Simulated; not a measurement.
# Ru2I6Rh, a composed functional: a self-consistent calculation at fixed positions

Program: an electronic-structure code (development build), plane waves with its own PAW datasets. The cell is a known structure type with other elements put in, then strained and with its atoms displaced. It was generated, and needn't be a real material.

## Input

Lengths are in Å, energies in eV and positions fractional. Keys for the starting density, mixing and convergence are left out.

```yaml
crystal:
  lattice:
    - [0.002624, 5.397301, 5.401349]
    - [5.402186, -0.00517, 5.409143]
    - [5.395171, 5.39808, 0.001845]
  atoms:
    - { symbol: Ru, position: [0.249998, 0.262042, 0.238173] }
    - { symbol: Ru, position: [0.753921, 0.762577, 0.74843] }
    - { symbol: I, position: [0.242906, 0.264009, 0.750979] }
    - { symbol: I, position: [0.751298, 0.785099, 0.250218] }
    - { symbol: I, position: [0.778193, 0.224021, 0.245057] }
    - { symbol: I, position: [0.230951, 0.744754, 0.790423] }
    - { symbol: I, position: [0.267731, 0.740369, 0.224119] }
    - { symbol: I, position: [0.769683, 0.228811, 0.769838] }
    - { symbol: Rh, position: [0.997731, 0.986933, 0.005009] }
kpoints:
  mp_grid: { grid: [3, 3, 3], shift: [0.5, 0.0, 0.5] }
magnetization:
  spin_polarized: false
scf:
  occupations: { method: fermi_dirac }
  lower_state_search: "off"
hamiltonian:
  pseudopotentials: { kind: paw }
  xc:
    exchange: { pbe: { weight: 1.0, kappa: 0.677, mu: 0.2302 } }
    correlation: pbe
basis:
  ecutwfc: 420
```

## Result

- Free energy: -63278.2113 eV per cell, -7030.9124 eV per atom (its zero depends on the PAW datasets)
- Energy extrapolated to zero smearing: -63277.7766 eV per cell
- Valence electrons: 151
- k-points at the start of the run: 14
- Spin: not polarised

Electrons near each atom are the smooth valence density's integral over a sphere (radii in Å: Ru 1.40, I 1.40, Rh 1.40). The spheres may overlap, only waves up to 11 Å⁻¹ are summed, and the values aren't ionic charges.

| Atom | Electrons |
|---|---|
| Ru 1 | 14.38 |
| Ru 2 | 14.38 |
| I 3 | 15.00 |
| I 4 | 15.11 |
| I 5 | 15.05 |
| I 6 | 15.09 |
| I 7 | 15.03 |
| I 8 | 15.07 |
| Rh 9 | 16.62 |

Long-wave Fourier components of the smooth valence density, as its integral over the cell times exp(-iG·r), in electrons:

| h k l | d, Å | Re | Im |
|---|---|---|---|
| 0 1 0 | 6.244 | 20.0 | 1.19 |
| 1 1 1 | 6.236 | 21.5 | 0.54 |
| 0 0 1 | 6.233 | 24.5 | -0.82 |
| 1 0 0 | 6.232 | 20.8 | 0.06 |
| 1 1 0 | 5.404 | 16.2 | 9.02 |
| 1 0 1 | 5.400 | 16.1 | -1.84 |
| 0 1 1 | 5.397 | 15.8 | 0.87 |
| 1 2 1 | 3.822 | 12.3 | 6.83 |
| 0 1 -1 | 3.822 | 11.2 | 5.41 |
| 1 -1 0 | 3.819 | 12.1 | 12.9 |
| 2 1 1 | 3.818 | 11.6 | 3.71 |
| 1 1 2 | 3.816 | 12.4 | 0.12 |
| 1 0 -1 | 3.816 | 11.9 | -6.35 |
| 1 2 0 | 3.261 | 8.74 | 3.14 |

This state isn't known to be the ground state.
